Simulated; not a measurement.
# Ca2Pd6O8, PBE: a self-consistent calculation at fixed positions

Program: an electronic-structure code (development build), plane waves with its own PAW datasets. The cell is a slab in vacuum. It was generated, and needn't be a real material.

## Input

Lengths are in Å, energies in eV and positions fractional. Keys for the starting density, mixing and convergence are left out.

```yaml
crystal:
  lattice:
    - [5.930279, 0.0, 0.0]
    - [0.340818, 12.954151, 0.0]
    - [0.0, 0.0, 19.0576848]
  atoms:
    - { symbol: Ca, position: [0.051455, 0.258551, 0.51466366] }
    - { symbol: Ca, position: [0.517574, 0.532973, 0.4460143] }
    - { symbol: Pd, position: [0.527943, 0.301827, 0.45366364] }
    - { symbol: Pd, position: [0.018117, 0.649792, 0.465826] }
    - { symbol: Pd, position: [0.510107, 0.793882, 0.45094097] }
    - { symbol: Pd, position: [0.010618, 0.848967, 0.54976353] }
    - { symbol: Pd, position: [0.743623, 0.03696, 0.44920153] }
    - { symbol: Pd, position: [0.258624, 0.04013, 0.44679637] }
    - { symbol: O, position: [0.252172, 0.394628, 0.48257085] }
    - { symbol: O, position: [0.749369, 0.606739, 0.53741536] }
    - { symbol: O, position: [0.237445, 0.086587, 0.55126222] }
    - { symbol: O, position: [0.746333, 0.902428, 0.47572377] }
    - { symbol: O, position: [0.764263, 0.096388, 0.5539857] }
    - { symbol: O, position: [0.204151, 0.888378, 0.47448443] }
    - { symbol: O, position: [0.732921, 0.383883, 0.47697119] }
    - { symbol: O, position: [0.233678, 0.597818, 0.54709095] }
kpoints:
  mp_grid: { grid: [3, 2, 1], shift: [0.5, 0.0, 0.0] }
magnetization:
  spin_polarized: false
scf:
  occupations: { method: fermi_dirac }
  lower_state_search: "off"
hamiltonian:
  pseudopotentials: { kind: paw }
  xc: pbe
efield:
  axis: 3
  dipole_correction: true
basis:
  ecutwfc: 420
```

## Result

- Free energy: -49985.8392 eV per cell, -3124.1150 eV per atom (its zero depends on the PAW datasets)
- Energy extrapolated to zero smearing: -49985.5208 eV per cell
- Valence electrons: 176
- k-points at the start of the run: 4
- Spin: not polarised

Electrons near each atom are the smooth valence density's integral over a sphere (radii in Å: Ca 1.40, Pd 1.40, O 0.95). The spheres may overlap, only waves up to 11 Å⁻¹ are summed, and the values aren't ionic charges.

| Atom | Electrons |
|---|---|
| Ca 1 | 8.38 |
| Ca 2 | 8.40 |
| Pd 3 | 17.75 |
| Pd 4 | 16.97 |
| Pd 5 | 16.98 |
| Pd 6 | 17.05 |
| Pd 7 | 17.32 |
| Pd 8 | 17.05 |
| O 9 | 5.48 |
| O 10 | 5.31 |
| O 11 | 5.32 |
| O 12 | 5.59 |
| O 13 | 5.27 |
| O 14 | 5.52 |
| O 15 | 5.71 |
| O 16 | 5.28 |

Long-wave Fourier components of the smooth valence density, as its integral over the cell times exp(-iG·r), in electrons:

| h k l | d, Å | Re | Im |
|---|---|---|---|
| 0 0 1 | 19.058 | -167 | -18.7 |
| 0 1 0 | 12.954 | 23.9 | 13.0 |
| 0 1 1 | 10.713 | -23.7 | -14.3 |
| 0 1 -1 | 10.713 | -20.1 | -10.2 |
| 0 0 2 | 9.529 | 143 | 34.4 |
| 0 1 2 | 7.676 | 19.6 | 13.9 |
| 0 1 -2 | 7.676 | 13.1 | 6.45 |
| 0 2 0 | 6.477 | 4.15 | 1.29 |
| 0 0 3 | 6.353 | -108 | -45.1 |
| 0 2 1 | 6.133 | -2.24 | -4.92 |
| 0 2 -1 | 6.133 | -4.55 | 1.24 |
| 1 0 0 | 5.928 | 0.36 | -0.62 |
| 0 1 3 | 5.704 | -12.3 | -11.7 |
| 0 1 -3 | 5.704 | -4.46 | -2.34 |

This state isn't known to be the ground state.
